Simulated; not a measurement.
# Sr4Cr2O6, r2SCAN: a self-consistent calculation at fixed positions

Program: an electronic-structure code (development build), plane waves with its own PAW datasets. The cell is a slab in vacuum. It was generated, and needn't be a real material.

## Input

Lengths are in Å, energies in eV and positions fractional. Keys for the starting density, mixing and convergence are left out.

```yaml
crystal:
  lattice:
    - [7.356337, 0.0, 0.0]
    - [-0.054965, -5.64056, 0.0]
    - [0.0, 0.0, 16.671756]
  atoms:
    - { symbol: Sr, position: [0.470715, 0.596305, 0.169514] }
    - { symbol: Sr, position: [0.171462, 0.072253, 0.241128] }
    - { symbol: Sr, position: [0.389392, 0.135185, 0.044844] }
    - { symbol: Sr, position: [0.869091, 0.133548, 0.11727] }
    - { symbol: Cr, position: [0.062225, 0.597491, 0.14654] }
    - { symbol: Cr, position: [0.209302, 0.656574, 0.009497] }
    - { symbol: O, position: [0.129991, 0.485682, 0.230709] }
    - { symbol: O, position: [0.545279, 0.179304, 0.188329] }
    - { symbol: O, position: [0.105711, 0.391039, 0.060535] }
    - { symbol: O, position: [0.15749, 0.826201, 0.116735] }
    - { symbol: O, position: [0.834274, 0.626658, 0.137055] }
    - { symbol: O, position: [0.431952, 0.607904, 0.012108] }
kpoints:
  mp_grid: { grid: [3, 3, 1], shift: [0.5, 0.0, 0.0] }
magnetization:
  spin_polarized: false
scf:
  occupations: { method: methfessel_paxton, width: 0.0153 }
  lower_state_search: "off"
hamiltonian:
  pseudopotentials: { kind: paw }
  xc: r2scan
basis:
  ecutwfc: 500
```

## Result

- Free energy: -24398.8100 eV per cell, -2033.2342 eV per atom (its zero depends on the PAW datasets)
- Energy extrapolated to zero smearing: -24398.8097 eV per cell
- Valence electrons: 104
- k-points at the start of the run: 5
- Spin: not polarised

Electrons near each atom are the smooth valence density's integral over a sphere (radii in Å: Sr 1.40, Cr 1.40, O 0.95). The spheres may overlap, only waves up to 11 Å⁻¹ are summed, and the values aren't ionic charges.

| Atom | Electrons |
|---|---|
| Sr 1 | 8.04 |
| Sr 2 | 8.08 |
| Sr 3 | 8.03 |
| Sr 4 | 8.07 |
| Cr 5 | 16.99 |
| Cr 6 | 14.44 |
| O 7 | 5.81 |
| O 8 | 5.53 |
| O 9 | 5.75 |
| O 10 | 5.99 |
| O 11 | 5.71 |
| O 12 | 5.72 |

Long-wave Fourier components of the smooth valence density, as its integral over the cell times exp(-iG·r), in electrons:

| h k l | d, Å | Re | Im |
|---|---|---|---|
| 0 0 1 | 16.672 | 66.5 | -61.5 |
| 0 0 2 | 8.336 | 4.25 | -57.8 |
| 1 0 0 | 7.356 | 13.9 | -33.8 |
| 1 0 1 | 6.730 | -7.47 | -35.3 |
| 1 0 -1 | 6.730 | 20.3 | -10.3 |
| 0 1 0 | 5.641 | -19.5 | 10.2 |
| 0 0 3 | 5.557 | -15.3 | -16.8 |
| 1 0 2 | 5.516 | -12.8 | -22.4 |
| 1 0 -2 | 5.516 | 1.66 | 2.42 |
| 0 1 1 | 5.343 | -14.5 | 19.9 |
| 0 1 -1 | 5.343 | -16.8 | 2.48 |
| 0 1 2 | 4.672 | 0.00 | 20.3 |
| 0 1 -2 | 4.672 | -11.2 | -2.46 |
| 1 -1 0 | 4.497 | -19.6 | 2.29 |

This state isn't known to be the ground state.
